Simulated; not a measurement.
# La8O8S4, r2SCAN: a self-consistent calculation at fixed positions

Program: an electronic-structure code (development build), plane waves with its own PAW datasets. The cell is a slab in vacuum. It was generated, and needn't be a real material.

## Input

Lengths are in Å, energies in eV and positions fractional. Keys for the starting density, mixing and convergence are left out.

```yaml
crystal:
  lattice:
    - [7.176184, 0.0, 0.0]
    - [0.051546, 4.087066, 0.0]
    - [0.0, 0.0, 30.1085751]
  atoms:
    - { symbol: La, position: [0.27838, 0.799348, 0.36309818] }
    - { symbol: La, position: [0.282062, 0.273931, 0.48405523] }
    - { symbol: La, position: [0.294805, 0.764716, 0.59971512] }
    - { symbol: La, position: [0.297482, 0.313641, 0.7176884] }
    - { symbol: La, position: [0.737663, 0.745013, 0.28607315] }
    - { symbol: La, position: [0.698043, 0.223382, 0.39993818] }
    - { symbol: La, position: [0.707651, 0.783594, 0.51935655] }
    - { symbol: La, position: [0.698813, 0.31096, 0.62952907] }
    - { symbol: O, position: [0.648728, 0.724026, 0.36559105] }
    - { symbol: O, position: [0.62132, 0.312111, 0.47925972] }
    - { symbol: O, position: [0.647466, 0.770023, 0.59720308] }
    - { symbol: O, position: [0.639948, 0.308896, 0.71290823] }
    - { symbol: O, position: [0.371632, 0.748785, 0.2823116] }
    - { symbol: O, position: [0.391153, 0.220407, 0.39941506] }
    - { symbol: O, position: [0.378295, 0.761863, 0.51956518] }
    - { symbol: O, position: [0.377548, 0.200193, 0.63969997] }
    - { symbol: S, position: [0.99347, 0.257514, 0.32645455] }
    - { symbol: S, position: [0.008392, 0.769465, 0.43960086] }
    - { symbol: S, position: [0.013433, 0.282897, 0.55539806] }
    - { symbol: S, position: [0.011101, 0.775883, 0.67489927] }
kpoints:
  mp_grid: { grid: [3, 5, 1], shift: [0.0, 0.0, 0.0] }
magnetization:
  spin_polarized: false
scf:
  occupations: { method: fermi_dirac }
  lower_state_search: "off"
hamiltonian:
  pseudopotentials: { kind: paw }
  xc: r2scan
efield:
  axis: 3
  dipole_correction: true
  amplitude: 0.109
basis:
  ecutwfc: 500
```

## Result

- Free energy: -58325.5555 eV per cell, -2916.2778 eV per atom (its zero depends on the PAW datasets)
- Energy extrapolated to zero smearing: -58325.5470 eV per cell
- Valence electrons: 160
- k-points at the start of the run: 8
- Spin: not polarised

Electrons near each atom are the smooth valence density's integral over a sphere (radii in Å: La 1.40, O 0.95, S 1.32). The spheres may overlap, only waves up to 11 Å⁻¹ are summed, and the values aren't ionic charges.

| Atom | Electrons |
|---|---|
| La 1 | 8.19 |
| La 2 | 8.17 |
| La 3 | 8.21 |
| La 4 | 8.12 |
| La 5 | 8.09 |
| La 6 | 8.33 |
| La 7 | 8.21 |
| La 8 | 8.30 |
| O 9 | 5.70 |
| O 10 | 5.69 |
| O 11 | 5.78 |
| O 12 | 5.48 |
| O 13 | 5.45 |
| O 14 | 5.75 |
| O 15 | 5.72 |
| O 16 | 5.72 |
| S 17 | 5.32 |
| S 18 | 5.35 |
| S 19 | 5.37 |
| S 20 | 5.23 |

Long-wave Fourier components of the smooth valence density, as its integral over the cell times exp(-iG·r), in electrons:

| h k l | d, Å | Re | Im |
|---|---|---|---|
| 0 0 1 | 30.109 | -107 | -0.32 |
| 0 0 2 | 15.054 | 10.4 | 0.17 |
| 0 0 3 | 10.036 | 31.1 | 0.62 |
| 0 0 4 | 7.527 | -8.97 | -1.64 |
| 1 0 0 | 7.176 | -27.5 | 0.82 |
| 1 0 1 | 6.980 | 24.3 | -3.05 |
| 1 0 -1 | 6.980 | 12.5 | 1.21 |
| 1 0 2 | 6.477 | -4.82 | 2.10 |
| 1 0 -2 | 6.477 | -0.46 | -1.23 |
| 0 0 5 | 6.022 | -12.1 | 2.16 |
| 1 0 3 | 5.837 | -7.82 | 1.75 |
| 1 0 -3 | 5.837 | 1.38 | 0.48 |
| 1 0 4 | 5.194 | 4.82 | -4.24 |
| 1 0 -4 | 5.194 | -2.18 | -0.44 |

This state isn't known to be the ground state.
